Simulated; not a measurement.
# Ga2La, a composed functional: a self-consistent calculation at fixed positions

Program: an electronic-structure code (development build), plane waves with its own PAW datasets. The cell is a known structure type with other elements put in, then strained and with its atoms displaced. It was generated, and needn't be a real material.

## Input

Lengths are in Å, energies in eV and positions fractional. Keys for the starting density, mixing and convergence are left out.

```yaml
crystal:
  lattice:
    - [2.241041, 3.685763, 0.109648]
    - [-2.304776, 3.722561, -0.015843]
    - [0.122541, 0.052885, 4.384285]
  atoms:
    - { symbol: Ga, position: [0.341045, 0.327616, 0.486342] }
    - { symbol: Ga, position: [0.62393, 0.69235, 0.494736] }
    - { symbol: La, position: [0.036311, 0.956461, 0.004352] }
kpoints:
  mp_grid: { grid: [5, 5, 4], shift: [0.0, 0.5, 0.0] }
magnetization:
  spin_polarized: false
scf:
  occupations: { method: cold, width: 0.0203 }
  lower_state_search: "off"
hamiltonian:
  pseudopotentials: { kind: paw }
  xc: { exchange: { slater: 0.13, pbe: 0.87 }, correlation: vwn5 }
basis:
  ecutwfc: 420
```

## Result

- Free energy: -13893.0894 eV per cell, -4631.0298 eV per atom (its zero depends on the PAW datasets)
- Energy extrapolated to zero smearing: -13893.0894 eV per cell
- Valence electrons: 37
- k-points at the start of the run: 51
- Spin: not polarised

Electrons near each atom are the smooth valence density's integral over a sphere (radii in Å: Ga 1.40, La 1.40). The spheres may overlap, only waves up to 11 Å⁻¹ are summed, and the values aren't ionic charges.

| Atom | Electrons |
|---|---|
| Ga 1 | 12.16 |
| Ga 2 | 12.19 |
| La 3 | 8.21 |

Long-wave Fourier components of the smooth valence density, as its integral over the cell times exp(-iG·r), in electrons:

| h k l | d, Å | Re | Im |
|---|---|---|---|
| 0 0 1 | 4.378 | -14.9 | -1.47 |
| 0 1 0 | 3.901 | -3.02 | 2.12 |
| 1 0 0 | 3.840 | -7.43 | -2.73 |
| 1 1 0 | 3.703 | -3.70 | -0.19 |
| 1 0 1 | 2.978 | 14.7 | 0.88 |
| 0 1 -1 | 2.964 | 11.6 | 0.18 |
| 0 1 1 | 2.864 | 10.4 | 0.85 |
| 1 1 1 | 2.863 | 12.0 | 0.97 |
| 1 0 -1 | 2.804 | 14.8 | -0.10 |
| 1 1 -1 | 2.792 | 10.9 | 0.15 |
| 1 -1 0 | 2.270 | 16.4 | 1.47 |
| 0 0 2 | 2.189 | 16.5 | 1.61 |
| 1 2 0 | 2.185 | 16.6 | 0.40 |
| 2 1 0 | 2.153 | 15.9 | 1.89 |

This state isn't known to be the ground state.
